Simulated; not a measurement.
# Ca16O16, a composed functional: a self-consistent calculation at fixed positions

Program: an electronic-structure code (development build), plane waves with its own PAW datasets. The cell is strained, with displaced atoms. It was generated, and needn't be a real material.

## Input

Lengths are in Å, energies in eV and positions fractional. Keys for the starting density, mixing and convergence are left out.

```yaml
crystal:
  lattice:
    - [2.711374, -2.683015, 5.170377]
    - [0.046428, -8.148214, -2.657987]
    - [9.829762, 2.492384, -2.172636]
  atoms:
    - { symbol: Ca, position: [0.99026, 0.987535, 0.014386] }
    - { symbol: Ca, position: [0.949143, 0.782528, 0.304687] }
    - { symbol: Ca, position: [0.981138, 0.519061, 0.517524] }
    - { symbol: Ca, position: [0.037126, 0.250998, 0.766026] }
    - { symbol: Ca, position: [0.490428, 0.365196, 0.645595] }
    - { symbol: Ca, position: [0.461246, 0.132903, 0.883378] }
    - { symbol: Ca, position: [0.543955, 0.85491, 0.133868] }
    - { symbol: Ca, position: [0.483717, 0.659831, 0.38047] }
    - { symbol: Ca, position: [0.763096, 0.162675, 0.305606] }
    - { symbol: Ca, position: [0.753088, 0.956844, 0.540852] }
    - { symbol: Ca, position: [0.785207, 0.656023, 0.788303] }
    - { symbol: Ca, position: [0.757097, 0.436365, 0.069046] }
    - { symbol: Ca, position: [0.264084, 0.5871, 0.947108] }
    - { symbol: Ca, position: [0.23471, 0.301755, 0.165098] }
    - { symbol: Ca, position: [0.256795, 0.016222, 0.424439] }
    - { symbol: Ca, position: [0.309597, 0.779286, 0.709518] }
    - { symbol: O, position: [0.373304, 0.583599, 0.162858] }
    - { symbol: O, position: [0.346619, 0.373956, 0.413968] }
    - { symbol: O, position: [0.401358, 0.134038, 0.664633] }
    - { symbol: O, position: [0.370373, 0.837184, 0.912163] }
    - { symbol: O, position: [0.904183, 0.9427, 0.786652] }
    - { symbol: O, position: [0.8372, 0.714448, 0.038448] }
    - { symbol: O, position: [0.921739, 0.462575, 0.258558] }
    - { symbol: O, position: [0.894315, 0.227887, 0.543506] }
    - { symbol: O, position: [0.098249, 0.803148, 0.49357] }
    - { symbol: O, position: [0.120301, 0.532875, 0.729826] }
    - { symbol: O, position: [0.116693, 0.299282, 0.96121] }
    - { symbol: O, position: [0.147115, 0.043782, 0.236257] }
    - { symbol: O, position: [0.646515, 0.154519, 0.084641] }
    - { symbol: O, position: [0.6194, 0.907324, 0.346906] }
    - { symbol: O, position: [0.635132, 0.624725, 0.594664] }
    - { symbol: O, position: [0.628835, 0.367448, 0.86654] }
kpoints:
  mp_grid: { grid: [3, 2, 2], shift: [0.5, 0.5, 0.0] }
magnetization:
  spin_polarized: false
scf:
  occupations: { method: methfessel_paxton, width: 0.0161 }
  lower_state_search: "off"
hamiltonian:
  pseudopotentials: { kind: paw }
  xc:
    exchange: { pbe: { weight: 1.0, kappa: 0.74, mu: 0.1375 } }
    correlation: { pbe: { weight: 1.0, beta: 0.0896 } }
basis:
  ecutwfc: 420
```

## Result

- Free energy: -37653.7429 eV per cell, -1176.6795 eV per atom (its zero depends on the PAW datasets)
- Energy extrapolated to zero smearing: -37653.7429 eV per cell
- Valence electrons: 256
- k-points at the start of the run: 6
- Spin: not polarised

Electrons near each atom are the smooth valence density's integral over a sphere (radii in Å: Ca 1.40, O 0.95). The spheres may overlap, only waves up to 11 Å⁻¹ are summed, and the values aren't ionic charges.

| Atom | Electrons |
|---|---|
| Ca 1 | 8.44 |
| Ca 2 | 8.62 |
| Ca 3 | 8.49 |
| Ca 4 | 8.55 |
| Ca 5 | 8.53 |
| Ca 6 | 8.50 |
| Ca 7 | 8.64 |
| Ca 8 | 8.42 |
| Ca 9 | 8.40 |
| Ca 10 | 8.54 |
| Ca 11 | 8.55 |
| Ca 12 | 8.51 |
| Ca 13 | 8.44 |
| Ca 14 | 8.51 |
| Ca 15 | 8.59 |
| Ca 16 | 8.56 |
| O 17 | 5.51 |
| O 18 | 5.45 |
| O 19 | 5.58 |
| O 20 | 5.57 |
| O 21 | 5.46 |
| O 22 | 5.56 |
| O 23 | 5.52 |
| O 24 | 5.49 |
| O 25 | 5.58 |
| O 26 | 5.59 |
| O 27 | 5.62 |
| O 28 | 5.56 |
| O 29 | 5.53 |
| O 30 | 5.68 |
| O 31 | 5.59 |
| O 32 | 5.53 |

Long-wave Fourier components of the smooth valence density, as its integral over the cell times exp(-iG·r), in electrons:

| h k l | d, Å | Re | Im |
|---|---|---|---|
| 0 0 1 | 10.111 | 1.41 | 0.75 |
| 0 1 0 | 8.333 | -0.39 | 3.10 |
| 0 1 -1 | 7.094 | -7.53 | 2.22 |
| 1 0 0 | 6.272 | 2.30 | 0.82 |
| 0 1 1 | 5.924 | 0.25 | -17.3 |
| 1 0 1 | 5.754 | 3.71 | -3.14 |
| 1 1 0 | 5.492 | -4.77 | 0.53 |
| 0 0 2 | 5.055 | 0.08 | 1.99 |
| 1 0 -1 | 4.988 | -8.61 | -0.28 |
| 1 1 1 | 4.865 | -3.07 | -2.30 |
| 1 1 -1 | 4.788 | 2.71 | -4.06 |
| 0 1 -2 | 4.719 | 8.63 | -9.04 |
| 1 -1 0 | 4.638 | 3.43 | 4.98 |
| 1 -1 1 | 4.615 | 9.77 | -1.95 |

This state isn't known to be the ground state.
